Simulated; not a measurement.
# WK3F6Cu2Se4Ga2, PBE: a self-consistent calculation at fixed positions

Program: an electronic-structure code (development build), plane waves with its own PAW datasets. The cell is a stack of two films. It was generated, and needn't be a real material.

## Input

Lengths are in Å, energies in eV and positions fractional. Keys for the starting density, mixing and convergence are left out.

```yaml
crystal:
  lattice:
    - [5.899289, -0.046617, -0.080596]
    - [2.995446, -5.682127, -0.00042]
    - [-0.146309, -0.073681, 10.971827]
  atoms:
    - { symbol: W, position: [0.344025, 0.643824, 0.418736] }
    - { symbol: K, position: [0.350358, 0.616484, 0.064091] }
    - { symbol: K, position: [0.038103, 0.273493, 0.304755] }
    - { symbol: K, position: [0.713197, 0.925664, 0.197272] }
    - { symbol: F, position: [0.865148, 0.576974, 0.058918] }
    - { symbol: F, position: [0.478102, 0.750431, 0.315387] }
    - { symbol: F, position: [0.501746, 0.369375, 0.332584] }
    - { symbol: F, position: [0.905909, 0.13905, 0.04055] }
    - { symbol: F, position: [0.264378, 0.189422, 0.043683] }
    - { symbol: F, position: [0.064802, 0.773634, 0.323428] }
    - { symbol: Cu, position: [0.07222, 0.473596, 0.935256] }
    - { symbol: Cu, position: [0.970501, 0.666739, 0.575459] }
    - { symbol: Se, position: [0.567579, 0.954868, 0.643932] }
    - { symbol: Se, position: [0.859795, 0.3699, 0.533877] }
    - { symbol: Se, position: [0.94672, 0.207755, 0.872519] }
    - { symbol: Se, position: [0.238517, 0.567703, 0.753015] }
    - { symbol: Ga, position: [0.673501, 0.250065, 0.713777] }
    - { symbol: Ga, position: [0.362683, 0.856647, 0.818534] }
kpoints:
  mp_grid: { grid: [4, 3, 2], shift: [0.0, 0.5, 0.0] }
magnetization:
  spin_polarized: false
scf:
  occupations: { method: fermi_dirac }
  lower_state_search: "off"
hamiltonian:
  pseudopotentials: { kind: paw }
  xc: pbe
basis:
  ecutwfc: 420
```

## Result

- Free energy: -62539.8520 eV per cell, -3474.4362 eV per atom (its zero depends on the PAW datasets)
- Energy extrapolated to zero smearing: -62539.6285 eV per cell
- Valence electrons: 211
- k-points at the start of the run: 14
- Spin: not polarised

Electrons near each atom are the smooth valence density's integral over a sphere (radii in Å: W 1.40, K 1.40, F 0.96, Cu 1.40, Se 1.40, Ga 1.40). The spheres may overlap, only waves up to 11 Å⁻¹ are summed, and the values aren't ionic charges.

| Atom | Electrons |
|---|---|
| W 1 | 13.66 |
| K 2 | 7.87 |
| K 3 | 7.88 |
| K 4 | 7.90 |
| F 5 | 6.76 |
| F 6 | 6.91 |
| F 7 | 6.79 |
| F 8 | 6.68 |
| F 9 | 6.68 |
| F 10 | 6.87 |
| Cu 11 | 19.26 |
| Cu 12 | 18.68 |
| Se 13 | 15.08 |
| Se 14 | 15.07 |
| Se 15 | 15.32 |
| Se 16 | 15.15 |
| Ga 17 | 12.24 |
| Ga 18 | 11.96 |

Long-wave Fourier components of the smooth valence density, as its integral over the cell times exp(-iG·r), in electrons:

| h k l | d, Å | Re | Im |
|---|---|---|---|
| 0 0 1 | 10.968 | -3.95 | 31.4 |
| 0 1 0 | 5.658 | -33.6 | 5.39 |
| 0 0 2 | 5.484 | 3.93 | 5.84 |
| 1 1 0 | 5.265 | -1.98 | 0.82 |
| 1 0 0 | 5.195 | 27.4 | -6.51 |
| 0 1 1 | 5.057 | 12.7 | -24.0 |
| 0 1 -1 | 5.000 | -3.64 | -19.6 |
| 1 1 -1 | 4.779 | -2.58 | -5.09 |
| 1 0 -1 | 4.751 | 15.8 | -25.1 |
| 1 1 1 | 4.714 | -12.6 | -17.9 |
| 1 0 1 | 4.641 | 15.1 | -10.2 |
| 0 1 2 | 3.966 | -18.3 | -20.4 |
| 0 1 -2 | 3.910 | -33.6 | 6.53 |
| 1 1 -2 | 3.832 | -43.6 | -42.9 |

This state isn't known to be the ground state.
